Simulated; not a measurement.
# Fe2O4Tl2, PBE: a self-consistent calculation at fixed positions

Program: an electronic-structure code (development build), plane waves with its own PAW datasets. The cell is strained, with displaced atoms. It was generated, and needn't be a real material.

## Input

Lengths are in Å, energies in eV and positions fractional. Keys for the starting density, mixing and convergence are left out.

```yaml
crystal:
  lattice:
    - [5.564367, 0.010321, 0.007896]
    - [-2.773245, 4.865338, -0.089443]
    - [0.000973, -3.333659, 4.884726]
  atoms:
    - { symbol: Fe, position: [0.376011, 0.771096, 0.155813] }
    - { symbol: Fe, position: [0.626203, 0.25746, 0.866309] }
    - { symbol: O, position: [0.51883, 0.002686, 0.514152] }
    - { symbol: O, position: [0.520364, 0.98576, 0.005157] }
    - { symbol: O, position: [0.000186, 0.495503, 0.99752] }
    - { symbol: O, position: [0.480366, 0.496828, 0.031043] }
    - { symbol: Tl, position: [0.166478, 0.258284, 0.389734] }
    - { symbol: Tl, position: [0.880312, 0.750216, 0.634784] }
kpoints:
  mp_grid: { grid: [4, 5, 4], shift: [0.5, 0.0, 0.5] }
magnetization:
  spin_polarized: false
scf:
  occupations: { method: cold, width: 0.1373 }
  lower_state_search: "off"
hamiltonian:
  pseudopotentials: { kind: paw }
  xc: pbe
basis:
  ecutwfc: 420
```

## Result

- Free energy: -34114.9079 eV per cell, -4264.3635 eV per atom (its zero depends on the PAW datasets)
- Energy extrapolated to zero smearing: -34114.9088 eV per cell
- Valence electrons: 82
- k-points at the start of the run: 40
- Spin: not polarised

Electrons near each atom are the smooth valence density's integral over a sphere (radii in Å: Fe 1.40, O 0.95, Tl 1.40). The spheres may overlap, only waves up to 11 Å⁻¹ are summed, and the values aren't ionic charges.

| Atom | Electrons |
|---|---|
| Fe 1 | 17.88 |
| Fe 2 | 17.47 |
| O 3 | 5.75 |
| O 4 | 5.64 |
| O 5 | 5.74 |
| O 6 | 5.70 |
| Tl 7 | 11.13 |
| Tl 8 | 11.12 |

Long-wave Fourier components of the smooth valence density, as its integral over the cell times exp(-iG·r), in electrons:

| h k l | d, Å | Re | Im |
|---|---|---|---|
| 0 0 1 | 4.825 | 13.5 | -0.72 |
| 0 1 -1 | 4.665 | -17.5 | 0.17 |
| 1 0 0 | 4.569 | -17.9 | -0.94 |
| 1 -1 0 | 4.548 | -15.8 | -1.01 |
| 1 -1 1 | 4.052 | 0.30 | 0.28 |
| 1 0 -1 | 4.051 | 5.19 | -1.26 |
| 0 1 0 | 3.975 | 0.63 | 0.03 |
| 0 1 -2 | 2.955 | -35.1 | -3.15 |
| 1 0 1 | 2.877 | -34.6 | 4.74 |
| 1 -1 -1 | 2.867 | -34.7 | -0.51 |
| 1 1 -1 | 2.808 | 34.0 | -0.63 |
| 1 -2 1 | 2.799 | 34.3 | 1.08 |
| 2 -1 0 | 2.782 | 33.2 | -4.81 |
| 1 -1 2 | 2.505 | 2.68 | 1.98 |

This state isn't known to be the ground state.
